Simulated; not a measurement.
# S6PdTa2, r2SCAN: a self-consistent calculation at fixed positions

Program: an electronic-structure code (development build), plane waves with its own PAW datasets. The cell matches entry 4344384 of the Crystallography Open Database, at 0.968 times its volume per atom.

## Input

Lengths are in Å, energies in eV and positions fractional. Keys for the starting density, mixing and convergence are left out.

```yaml
crystal:
  lattice:
    - [5.8294852, 1.61822988, 0.0]
    - [5.8294852, -1.61822988, 0.0]
    - [4.27394689, 0.0, -8.88854304]
  atoms:
    - { symbol: S, position: [0.01129, 0.01129, 0.75896] }
    - { symbol: S, position: [0.98871, 0.98871, 0.24104] }
    - { symbol: Pd, position: [0.0, 0.0, 0.0] }
    - { symbol: S, position: [0.78096, 0.78096, 0.12722] }
    - { symbol: S, position: [0.21904, 0.21904, 0.87278] }
    - { symbol: Ta, position: [0.31514, 0.31514, 0.29367] }
    - { symbol: Ta, position: [0.68486, 0.68486, 0.70633] }
    - { symbol: S, position: [0.34127, 0.34127, 0.53991] }
    - { symbol: S, position: [0.65873, 0.65873, 0.46009] }
kpoints:
  mp_grid: { grid: [6, 6, 2], shift: [0.5, 0.5, 0.0] }
magnetization:
  spin_polarized: false
scf:
  occupations: { method: fermi_dirac, width: 0.0102 }
  lower_state_search: "off"
hamiltonian:
  pseudopotentials: { kind: paw }
  xc: r2scan
basis:
  ecutwfc: 500
```

## Result

- Free energy: -32317.8571 eV per cell, -3590.8730 eV per atom (its zero depends on the PAW datasets)
- Energy extrapolated to zero smearing: -32317.8565 eV per cell
- Valence electrons: 80
- k-points at the start of the run: 24
- Spin: not polarised

Electrons near each atom are the smooth valence density's integral over a sphere (radii in Å: S 1.32, Pd 1.40, Ta 1.40). The spheres may overlap, only waves up to 11 Å⁻¹ are summed, and the values aren't ionic charges.

| Atom | Electrons |
|---|---|
| S 1 | 5.50 |
| S 2 | 5.50 |
| Pd 3 | 17.63 |
| S 4 | 5.52 |
| S 5 | 5.52 |
| Ta 6 | 11.36 |
| Ta 7 | 11.36 |
| S 8 | 5.51 |
| S 9 | 5.51 |

Long-wave Fourier components of the smooth valence density, as its integral over the cell times exp(-iG·r), in electrons:

| h k l | d, Å | Re | Im |
|---|---|---|---|
| 0 0 1 | 8.889 | 8.22 | 0.00 |
| 1 1 1 | 5.742 | 34.2 | 0.00 |
| 1 1 0 | 5.254 | -1.48 | 0.00 |
| 1 1 2 | 4.484 | 14.3 | 0.00 |
| 0 0 2 | 4.444 | -2.22 | 0.00 |
| 1 1 -1 | 3.850 | 2.32 | 0.00 |
| 1 1 3 | 3.254 | -0.10 | 0.00 |
| 1 0 0 | 3.093 | 10.0 | 0.00 |
| 0 1 0 | 3.093 | 10.0 | 0.00 |
| 1 0 1 | 3.044 | 10.7 | 0.00 |
| 0 1 1 | 3.044 | 10.7 | 0.00 |
| 0 0 3 | 2.963 | 12.5 | 0.00 |
| 2 2 1 | 2.881 | 4.99 | 0.00 |
| 2 2 2 | 2.871 | 5.94 | 0.00 |

This state isn't known to be the ground state.
